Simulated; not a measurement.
# Zn2V4O8, PBE: a self-consistent calculation at fixed positions

Program: an electronic-structure code (development build), plane waves with its own PAW datasets. The cell is strained, with displaced atoms. It was generated, and needn't be a real material.

## Input

Lengths are in Å, energies in eV and positions fractional. Keys for the starting density, mixing and convergence are left out.

```yaml
crystal:
  lattice:
    - [-0.00889, 4.198006, 4.257912]
    - [4.314475, -0.11779, 4.366812]
    - [4.281505, 4.273937, -0.084821]
  atoms:
    - { symbol: Zn, position: [0.98687, 0.999275, 0.00397] }
    - { symbol: Zn, position: [0.267956, 0.249515, 0.240767] }
    - { symbol: V, position: [0.63578, 0.605552, 0.629545] }
    - { symbol: V, position: [0.113509, 0.629467, 0.615047] }
    - { symbol: V, position: [0.641915, 0.625517, 0.134323] }
    - { symbol: V, position: [0.628065, 0.121413, 0.614262] }
    - { symbol: O, position: [0.392597, 0.385247, 0.386648] }
    - { symbol: O, position: [0.420462, 0.852617, 0.856748] }
    - { symbol: O, position: [0.375266, 0.374556, 0.859163] }
    - { symbol: O, position: [0.873186, 0.403184, 0.855033] }
    - { symbol: O, position: [0.832255, 0.376634, 0.39465] }
    - { symbol: O, position: [0.877737, 0.872712, 0.842776] }
    - { symbol: O, position: [0.390047, 0.858103, 0.37273] }
    - { symbol: O, position: [0.872614, 0.856789, 0.411187] }
kpoints:
  mp_grid: { grid: [4, 4, 4], shift: [0.5, 0.5, 0.0] }
magnetization:
  spin_polarized: false
scf:
  occupations: { method: fermi_dirac }
  lower_state_search: "off"
hamiltonian:
  pseudopotentials: { kind: paw }
  xc: pbe
basis:
  ecutwfc: 420
```

## Result

- Free energy: -22833.4496 eV per cell, -1630.9607 eV per atom (its zero depends on the PAW datasets)
- Energy extrapolated to zero smearing: -22833.1896 eV per cell
- Valence electrons: 124
- k-points at the start of the run: 32
- Spin: not polarised

Electrons near each atom are the smooth valence density's integral over a sphere (radii in Å: Zn 1.40, V 1.40, O 0.95). The spheres may overlap, only waves up to 11 Å⁻¹ are summed, and the values aren't ionic charges.

| Atom | Electrons |
|---|---|
| Zn 1 | 11.42 |
| Zn 2 | 11.60 |
| V 3 | 12.56 |
| V 4 | 12.67 |
| V 5 | 12.45 |
| V 6 | 12.58 |
| O 7 | 5.70 |
| O 8 | 5.65 |
| O 9 | 5.66 |
| O 10 | 5.68 |
| O 11 | 5.73 |
| O 12 | 5.70 |
| O 13 | 5.65 |
| O 14 | 5.72 |

Long-wave Fourier components of the smooth valence density, as the integral over the cell of the density times exp(-iG·r), in electrons:

| h k l | d, Å | Re | Im |
|---|---|---|---|
| 0 1 0 | 5.084 | -7.77 | 6.80 |
| 0 0 1 | 5.032 | -9.13 | 7.11 |
| 1 0 0 | 4.917 | -6.91 | 10.6 |
| 1 1 1 | 4.903 | -7.65 | -7.24 |
| 1 1 0 | 4.351 | -1.00 | 2.11 |
| 0 1 1 | 4.302 | 0.29 | -1.14 |
| 1 0 1 | 4.292 | -1.23 | 0.96 |
| 0 1 -1 | 3.126 | 17.3 | -0.14 |
| 1 2 1 | 3.067 | 17.2 | -0.20 |
| 1 -1 0 | 3.053 | 17.4 | -3.40 |
| 1 0 -1 | 3.051 | 17.3 | -4.08 |
| 1 1 2 | 3.024 | 17.7 | 6.02 |
| 2 1 1 | 2.989 | 17.2 | -3.10 |
| 1 2 0 | 2.657 | 18.3 | 18.4 |

This state isn't known to be the ground state.
